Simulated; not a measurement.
# CaO, LC-ωPBE: a self-consistent calculation at fixed positions

Program: an electronic-structure code (development build), plane waves with its own PAW datasets. The system is an isolated atom, molecule or cluster in a periodic box.

## Input

Lengths are in Å, energies in eV and positions fractional. Keys for the starting density, mixing and convergence are left out.

```yaml
crystal:
  lattice:
    - [12.372739, 0.0, 0.0]
    - [0.0, 10.445088, 0.0]
    - [0.0, 0.0, 9.788579]
  atoms:
    - { symbol: Ca, position: [0.376821783, 0.548448481, 0.463984961], spin: 2.0 }
    - { symbol: O, position: [0.623178217, 0.451551519, 0.536015039], spin: 2.0 }
kpoints:
  mp_grid: { grid: [1, 1, 1], shift: [0, 0, 0] }
magnetization:
  spin_polarized: true
scf:
  occupations: { method: fermi_dirac }
hamiltonian:
  pseudopotentials: { kind: paw }
  xc: lc_wpbe
basis:
  ecutwfc: 420
```

## Result

- Free energy: -2380.7864 eV per cell, -1190.3932 eV per atom (its zero depends on the PAW datasets)
- Energy extrapolated to zero smearing: -2380.7864 eV per cell
- Valence electrons: 16
- k-points at the start of the run: 1
- Spin: collinear
- Total spin moment of the cell: about 2.0 μB

Electrons near each atom are the smooth valence density's integral over a sphere (radii in Å: Ca 1.40, O 0.95). The spheres may overlap, only waves up to 11 Å⁻¹ are summed, and the values aren't ionic charges. The spin moments are the program's own, from other spheres that don't overlap.

| Atom | Electrons | Spin moment, μB |
|---|---|---|
| Ca 1 | 8.11 | 0.18 |
| O 2 | 5.26 | 1.11 |

Long-wave Fourier components of the smooth valence density, as its integral over the cell times exp(-iG·r), in electrons:

| h k l | d, Å | Re | Im |
|---|---|---|---|
| 1 0 0 | 12.373 | -10.9 | -1.75 |
| 0 1 0 | 10.445 | -14.5 | 0.75 |
| 0 0 1 | 9.789 | -14.7 | -0.54 |
| 1 1 0 | 7.981 | 13.1 | 1.05 |
| 1 -1 0 | 7.981 | 6.80 | 1.91 |
| 1 0 1 | 7.677 | 7.78 | 1.79 |
| 1 0 -1 | 7.677 | 12.4 | 1.15 |
| 0 1 1 | 7.142 | 14.4 | -0.17 |
| 0 1 -1 | 7.142 | 12.4 | -1.11 |
| 2 0 0 | 6.186 | 0.20 | 1.84 |
| 1 1 1 | 6.186 | -10.7 | -1.27 |
| 1 1 -1 | 6.186 | -13.5 | -0.50 |
| 1 -1 1 | 6.186 | -3.55 | -1.84 |
| 1 -1 -1 | 6.186 | -9.17 | -1.46 |

This state isn't known to be the ground state.
